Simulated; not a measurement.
# Cu4Si4Gd2, PBE: a self-consistent calculation at fixed positions

Program: an electronic-structure code (development build), plane waves with its own PAW datasets. The cell is strained, with displaced atoms. It was generated, and needn't be a real material.

## Input

Lengths are in Å, energies in eV and positions fractional. Keys for the starting density, mixing and convergence are left out.

```yaml
crystal:
  lattice:
    - [-1.924806, 1.927091, 4.895766]
    - [3.847246, -0.000797, -0.000616]
    - [-0.001593, 7.694839, 0.004683]
  atoms:
    - { symbol: Cu, position: [0.519847, 0.231865, 0.610494] }
    - { symbol: Cu, position: [0.523126, 0.271261, 0.101098] }
    - { symbol: Cu, position: [0.549158, 0.73999, 0.860785] }
    - { symbol: Cu, position: [0.510527, 0.793499, 0.398128] }
    - { symbol: Si, position: [0.71196, 0.347039, 0.308397] }
    - { symbol: Si, position: [0.732834, 0.376171, 0.790739] }
    - { symbol: Si, position: [0.277773, 0.627381, 0.203506] }
    - { symbol: Si, position: [0.256059, 0.734579, 0.655895] }
    - { symbol: Gd, position: [0.019488, 0.94633, 0.977083] }
    - { symbol: Gd, position: [0.974529, 0.003439, 0.477049] }
kpoints:
  mp_grid: { grid: [4, 5, 3], shift: [0.0, 0.0, 0.5] }
magnetization:
  spin_polarized: false
scf:
  occupations: { method: fermi_dirac }
  lower_state_search: "off"
hamiltonian:
  pseudopotentials: { kind: paw }
  xc: pbe
basis:
  ecutwfc: 420
```

## Result

- Free energy: -47694.2402 eV per cell, -4769.4240 eV per atom (its zero depends on the PAW datasets)
- Energy extrapolated to zero smearing: -47693.4376 eV per cell
- Valence electrons: 128
- k-points at the start of the run: 31
- Spin: not polarised

Electrons near each atom are the smooth valence density's integral over a sphere (radii in Å: Cu 1.40, Si 1.40, Gd 1.40). The spheres may overlap, only waves up to 11 Å⁻¹ are summed, and the values aren't ionic charges.

| Atom | Electrons |
|---|---|
| Cu 1 | 19.66 |
| Cu 2 | 19.30 |
| Cu 3 | 19.21 |
| Cu 4 | 19.72 |
| Si 5 | 4.22 |
| Si 6 | 4.43 |
| Si 7 | 3.68 |
| Si 8 | 4.60 |
| Gd 9 | 15.98 |
| Gd 10 | 16.09 |

Long-wave Fourier components of the smooth valence density, as its integral over the cell times exp(-iG·r), in electrons:

| h k l | d, Å | Re | Im |
|---|---|---|---|
| 0 0 1 | 7.159 | -3.47 | 3.62 |
| 1 0 1 | 4.980 | -0.29 | -3.25 |
| 1 0 0 | 4.894 | -39.9 | 11.4 |
| 1 0 2 | 3.582 | 8.31 | 7.41 |
| 1 -1 0 | 3.581 | 16.5 | -5.21 |
| 0 1 0 | 3.580 | 23.0 | 3.70 |
| 0 0 2 | 3.579 | 27.6 | 6.44 |
| 1 0 -1 | 3.488 | 5.19 | 1.94 |
| 1 -1 1 | 3.390 | 9.07 | -7.21 |
| 0 1 1 | 3.389 | -11.0 | 0.84 |
| 0 1 -1 | 3.043 | -4.45 | 1.43 |
| 1 -1 -1 | 3.043 | 7.70 | -13.3 |
| 1 -1 2 | 2.721 | -34.0 | 4.25 |
| 0 1 2 | 2.720 | -32.1 | 5.85 |

This state isn't known to be the ground state.
